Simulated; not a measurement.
# AlAs, r2SCAN: a self-consistent calculation at fixed positions

Program: an electronic-structure code (development build), plane waves with its own PAW datasets. The cell is a known structure type with other elements put in, at an estimated volume. It was generated, and needn't be a real material.

## Input

Lengths are in Å, energies in eV and positions fractional. Keys for the starting density, mixing and convergence are left out.

```yaml
crystal:
  lattice:
    - [0.0, 2.828771, 2.828771]
    - [2.828771, 0.0, 2.828771]
    - [2.828771, 2.828771, 0.0]
  atoms:
    - { symbol: Al, position: [0.0, 0.0, 0.0] }
    - { symbol: As, position: [0.25, 0.25, 0.25] }
kpoints:
  mp_grid: { grid: [6, 6, 6], shift: [0.0, 0.0, 0.0] }
magnetization:
  spin_polarized: false
scf:
  occupations: { method: fermi_dirac }
  lower_state_search: "off"
hamiltonian:
  pseudopotentials: { kind: paw }
  xc: r2scan
basis:
  ecutwfc: 500
```

## Result

- Free energy: -5406.2338 eV per cell, -2703.1169 eV per atom (its zero depends on the PAW datasets)
- Energy extrapolated to zero smearing: -5406.2338 eV per cell
- Valence electrons: 18
- k-points at the start of the run: 16
- Spin: not polarised

Electrons near each atom are the smooth valence density's integral over a sphere (radii in Å: Al 1.40, As 1.40). The spheres may overlap, only waves up to 11 Å⁻¹ are summed, and the values aren't ionic charges.

| Atom | Electrons |
|---|---|
| Al 1 | 2.19 |
| As 2 | 14.36 |

Long-wave Fourier components of the smooth valence density, as its integral over the cell times exp(-iG·r), in electrons:

| h k l | d, Å | Re | Im |
|---|---|---|---|
| 0 0 1 | 3.266 | 0.65 | -10.7 |
| 0 1 0 | 3.266 | 0.65 | -10.7 |
| 1 0 0 | 3.266 | 0.65 | -10.7 |
| 1 1 1 | 3.266 | 0.65 | 10.7 |
| 0 1 1 | 2.829 | -9.36 | 0.00 |
| 1 0 1 | 2.829 | -9.36 | 0.00 |
| 1 1 0 | 2.829 | -9.36 | 0.00 |
| 0 1 -1 | 2.000 | 7.00 | 0.00 |
| 1 0 -1 | 2.000 | 7.00 | 0.00 |
| 1 1 2 | 2.000 | 7.00 | 0.00 |
| 1 2 1 | 2.000 | 7.00 | 0.00 |
| 1 -1 0 | 2.000 | 7.00 | 0.00 |
| 2 1 1 | 2.000 | 7.00 | 0.00 |
| 0 1 2 | 1.706 | -0.20 | 5.89 |

This state isn't known to be the ground state.
